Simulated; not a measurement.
# Lu2Fe2O8, a composed functional: a self-consistent calculation at fixed positions

Program: an electronic-structure code (development build), plane waves with its own PAW datasets. The cell is a known structure type with other elements put in, at an estimated volume. It was generated, and needn't be a real material.

## Input

Lengths are in Å, energies in eV and positions fractional. Keys for the starting density, mixing and convergence are left out.

```yaml
crystal:
  lattice:
    - [-3.47695866, 3.47695866, 3.08460621]
    - [3.47695866, -3.47695866, 3.08460621]
    - [3.47695866, 3.47695866, -3.08460621]
  atoms:
    - { symbol: Lu, position: [0.875, 0.125, 0.75] }
    - { symbol: Lu, position: [0.125, 0.875, 0.25] }
    - { symbol: Fe, position: [0.625, 0.375, 0.25] }
    - { symbol: Fe, position: [0.375, 0.625, 0.75] }
    - { symbol: O, position: [0.6401, 0.2039, 0.4362] }
    - { symbol: O, position: [0.2039, 0.2677, 0.5638] }
    - { symbol: O, position: [0.2677, 0.2039, 0.0638] }
    - { symbol: O, position: [0.2039, 0.6401, 0.9362] }
    - { symbol: O, position: [0.3599, 0.7961, 0.5638] }
    - { symbol: O, position: [0.7961, 0.3599, 0.0638] }
    - { symbol: O, position: [0.7323, 0.7961, 0.9362] }
    - { symbol: O, position: [0.7961, 0.7323, 0.4362] }
kpoints:
  mp_grid: { grid: [4, 4, 4], shift: [0.5, 0.5, 0.5] }
magnetization:
  spin_polarized: false
scf:
  occupations: { method: methfessel_paxton, width: 0.1985 }
  lower_state_search: "off"
hamiltonian:
  pseudopotentials: { kind: paw }
  xc: { exchange: pbe, correlation: lyp }
basis:
  ecutwfc: 420
```

## Result

- Free energy: -42955.4756 eV per cell, -3579.6230 eV per atom (its zero depends on the PAW datasets)
- Energy extrapolated to zero smearing: -42955.4650 eV per cell
- Valence electrons: 130
- k-points at the start of the run: 11
- Spin: not polarised

Electrons near each atom are the smooth valence density's integral over a sphere (radii in Å: Lu 1.40, Fe 1.40, O 0.95). The spheres may overlap, only waves up to 11 Å⁻¹ are summed, and the values aren't ionic charges.

| Atom | Electrons |
|---|---|
| Lu 1 | 22.97 |
| Lu 2 | 22.97 |
| Fe 3 | 18.59 |
| Fe 4 | 18.59 |
| O 5 | 5.73 |
| O 6 | 5.73 |
| O 7 | 5.73 |
| O 8 | 5.73 |
| O 9 | 5.73 |
| O 10 | 5.73 |
| O 11 | 5.73 |
| O 12 | 5.73 |

Long-wave Fourier components of the smooth valence density, as its integral over the cell times exp(-iG·r), in electrons:

| h k l | d, Å | Re | Im |
|---|---|---|---|
| 0 1 0 | 4.615 | 8.39 | 0.00 |
| 0 1 -1 | 4.615 | -8.39 | 0.00 |
| 1 0 0 | 4.615 | 8.39 | 0.00 |
| 1 0 -1 | 4.615 | 8.39 | 0.00 |
| 1 -1 -1 | 3.477 | 66.9 | 0.00 |
| 1 -1 1 | 3.477 | -66.9 | 0.00 |
| 0 1 1 | 2.777 | -1.63 | 0.00 |
| 1 -2 0 | 2.777 | 1.63 | 0.00 |
| 1 -2 1 | 2.777 | 1.63 | 0.00 |
| 2 -1 -1 | 2.777 | -1.63 | 0.00 |
| 0 1 -2 | 2.777 | 1.63 | 0.00 |
| 1 0 1 | 2.777 | 1.63 | 0.00 |
| 1 0 -2 | 2.777 | 1.63 | 0.00 |
| 2 -1 0 | 2.777 | 1.63 | 0.00 |

This state isn't known to be the ground state.
